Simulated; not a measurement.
# Mn2Ta2N2, r2SCAN with spin-orbit coupling: a self-consistent calculation at fixed positions

Program: an electronic-structure code (development build), plane waves with its own PAW datasets. The cell is a known structure type with other elements put in, at an estimated volume. It was generated, and needn't be a real material.

## Input

Lengths are in Å, energies in eV and positions fractional. Keys for the starting density, mixing and convergence are left out.

```yaml
crystal:
  lattice:
    - [3.000804, 0.0, 0.0]
    - [0.0, 3.000804, 0.0]
    - [0.0, 0.0, 7.596973]
  atoms:
    - { symbol: Mn, position: [0.0, 0.5, 0.9], spin: 4.5, spin_axis: [0.0, 0.0, 1.0] }
    - { symbol: Mn, position: [0.5, 0.0, 0.1], spin: -4.5, spin_axis: [0.0, 0.0, 1.0] }
    - { symbol: Ta, position: [0.0, 0.5, 0.335] }
    - { symbol: Ta, position: [0.5, 0.0, 0.665] }
    - { symbol: "N", position: [0.0, 0.5, 0.617] }
    - { symbol: "N", position: [0.5, 0.0, 0.383] }
kpoints:
  mp_grid: { grid: [6, 6, 3], shift: [0.0, 0.0, 0.0] }
magnetization:
  noncollinear: true
  spin_orbit: true
scf:
  occupations: { method: gaussian, width: 0.0147 }
hamiltonian:
  pseudopotentials: { kind: paw_fr }
  xc: r2scan
basis:
  ecutwfc: 500
```

## Result

- Free energy: -28420.5715 eV per cell, -4736.7619 eV per atom (its zero depends on the PAW datasets)
- Energy extrapolated to zero smearing: -28420.5712 eV per cell
- Valence electrons: 66
- k-points at the start of the run: 108 (the crystal's symmetry wasn't imposed)
- Spin: spinor wavefunctions
- Total spin moment of the cell: about (0.0, 0.0, 0.2) μB

Electrons near each atom are the smooth valence density's integral over a sphere (radii in Å: Mn 1.40, Ta 1.40, N 1.02). The spheres may overlap, only waves up to 11 Å⁻¹ are summed, and the values aren't ionic charges. The spin moments are the program's own, under a smooth weight round each atom that overlaps its neighbours', so an atom can show some of a neighbour's spin and they needn't add up to the total.

| Atom | Electrons | Spin moment (x, y, z), μB |
|---|---|---|
| Mn 1 | 14.67 | 0.00, 0.00, 3.12 |
| Mn 2 | 14.68 | 0.00, 0.00, -3.02 |
| Ta 3 | 11.68 | 0.00, 0.00, 0.15 |
| Ta 4 | 11.68 | 0.00, 0.00, -0.11 |
| N 5 | 5.23 | 0.00, 0.00, 0.06 |
| N 6 | 5.23 | 0.00, 0.00, -0.05 |

Long-wave Fourier components of the smooth valence density, as its integral over the cell times exp(-iG·r), in electrons:

| h k l | d, Å | Re | Im |
|---|---|---|---|
| 0 0 1 | 7.597 | 4.13 | 0.00 |
| 0 0 2 | 3.799 | 0.06 | 0.00 |
| 0 1 1 | 2.791 | 0.00 | -5.57 |
| 0 1 -1 | 2.791 | 0.00 | 5.57 |
| 1 0 1 | 2.791 | 0.00 | 5.57 |
| 1 0 -1 | 2.791 | 0.00 | -5.57 |
| 0 0 3 | 2.532 | 8.06 | 0.00 |
| 0 1 2 | 2.355 | 0.00 | -19.4 |
| 0 1 -2 | 2.355 | 0.00 | 19.4 |
| 1 0 2 | 2.355 | 0.00 | 19.4 |
| 1 0 -2 | 2.355 | 0.00 | -19.4 |
| 1 1 0 | 2.122 | -28.2 | 0.00 |
| 1 -1 0 | 2.122 | -28.2 | 0.00 |
| 1 1 1 | 2.044 | -5.32 | 0.00 |

This state isn't known to be the ground state.
